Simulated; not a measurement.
# Mn4O8, RPBE +U: a self-consistent calculation at fixed positions

Program: an electronic-structure code (development build), plane waves with its own PAW datasets. The cell matches entry 9003475 of the Crystallography Open Database, at 1.012 times its volume per atom.

## Input

Lengths are in Å, energies in eV and positions fractional. Keys for the starting density, mixing and convergence are left out.

```yaml
crystal:
  lattice:
    - [9.308931, 0.0, 0.0]
    - [0.0, 2.874773, 0.0]
    - [0.0, 0.0, 4.539226]
  atoms:
    - { symbol: Mn, position: [0.1332, 0.25, 0.0258], spin: 4.5 }
    - { symbol: Mn, position: [0.3668, 0.75, 0.5258], spin: -4.5 }
    - { symbol: Mn, position: [0.6332, 0.25, 0.4742], spin: 4.5 }
    - { symbol: Mn, position: [0.8668, 0.75, 0.9742], spin: -4.5 }
    - { symbol: O, position: [0.9655, 0.25, 0.7838] }
    - { symbol: O, position: [0.5345, 0.75, 0.2838] }
    - { symbol: O, position: [0.4655, 0.25, 0.7162] }
    - { symbol: O, position: [0.0345, 0.75, 0.2162] }
    - { symbol: O, position: [0.2796, 0.25, 0.3201] }
    - { symbol: O, position: [0.2204, 0.75, 0.8201] }
    - { symbol: O, position: [0.7796, 0.25, 0.1799] }
    - { symbol: O, position: [0.7204, 0.75, 0.6799] }
kpoints:
  mp_grid: { grid: [2, 6, 4], shift: [0.0, 0.0, 0.0] }
magnetization:
  spin_polarized: true
scf:
  occupations: { method: fermi_dirac, width: 0.0108 }
hamiltonian:
  pseudopotentials: { kind: paw }
  xc: rpbe
  hubbard:
    projectors: all-electron-ortho-atomic
    sites: [{ species: Mn, l: d, u_eff: 1.58 }]
basis:
  ecutwfc: 420
```

## Result

- Free energy: -20163.5806 eV per cell, -1680.2984 eV per atom (its zero depends on the PAW datasets)
- Energy extrapolated to zero smearing: -20163.5806 eV per cell
- Valence electrons: 108
- k-points at the start of the run: 24
- Spin: collinear
- Total spin moment of the cell: about 0.0 μB

Electrons near each atom are the smooth valence density's integral over a sphere (radii in Å: Mn 1.40, O 0.95). The spheres may overlap, only waves up to 11 Å⁻¹ are summed, and the values aren't ionic charges. The spin moments are the program's own, from other spheres that don't overlap.

| Atom | Electrons | Spin moment, μB |
|---|---|---|
| Mn 1 | 15.77 | 2.48 |
| Mn 2 | 15.77 | -2.48 |
| Mn 3 | 15.77 | 2.48 |
| Mn 4 | 15.77 | -2.48 |
| O 5 | 5.70 | 0.01 |
| O 6 | 5.70 | -0.01 |
| O 7 | 5.70 | 0.01 |
| O 8 | 5.70 | -0.01 |
| O 9 | 5.74 | -0.03 |
| O 10 | 5.74 | 0.03 |
| O 11 | 5.74 | -0.03 |
| O 12 | 5.74 | 0.03 |

Long-wave Fourier components of the smooth valence density, as its integral over the cell times exp(-iG·r), in electrons:

| h k l | d, Å | Re | Im |
|---|---|---|---|
| 2 0 0 | 4.654 | -5.57 | 0.00 |
| 1 0 1 | 4.080 | 36.9 | 0.00 |
| 1 0 -1 | 4.080 | 36.9 | 0.00 |
| 2 0 1 | 3.250 | -8.26 | 0.00 |
| 2 0 -1 | 3.250 | 8.26 | 0.00 |
| 3 0 1 | 2.562 | -30.1 | 0.00 |
| 3 0 -1 | 2.562 | -30.1 | 0.00 |
| 2 1 0 | 2.446 | -23.4 | 0.00 |
| 2 -1 0 | 2.446 | 23.4 | 0.00 |
| 0 1 1 | 2.429 | -4.74 | 0.00 |
| 0 1 -1 | 2.429 | 4.74 | 0.00 |
| 1 1 1 | 2.350 | -18.4 | 0.00 |
| 1 1 -1 | 2.350 | -18.4 | 0.00 |
| 1 -1 1 | 2.350 | 18.4 | 0.00 |

A later search on this cell and these settings reached a state 2.3 meV per atom lower, so the state above isn't the ground state.
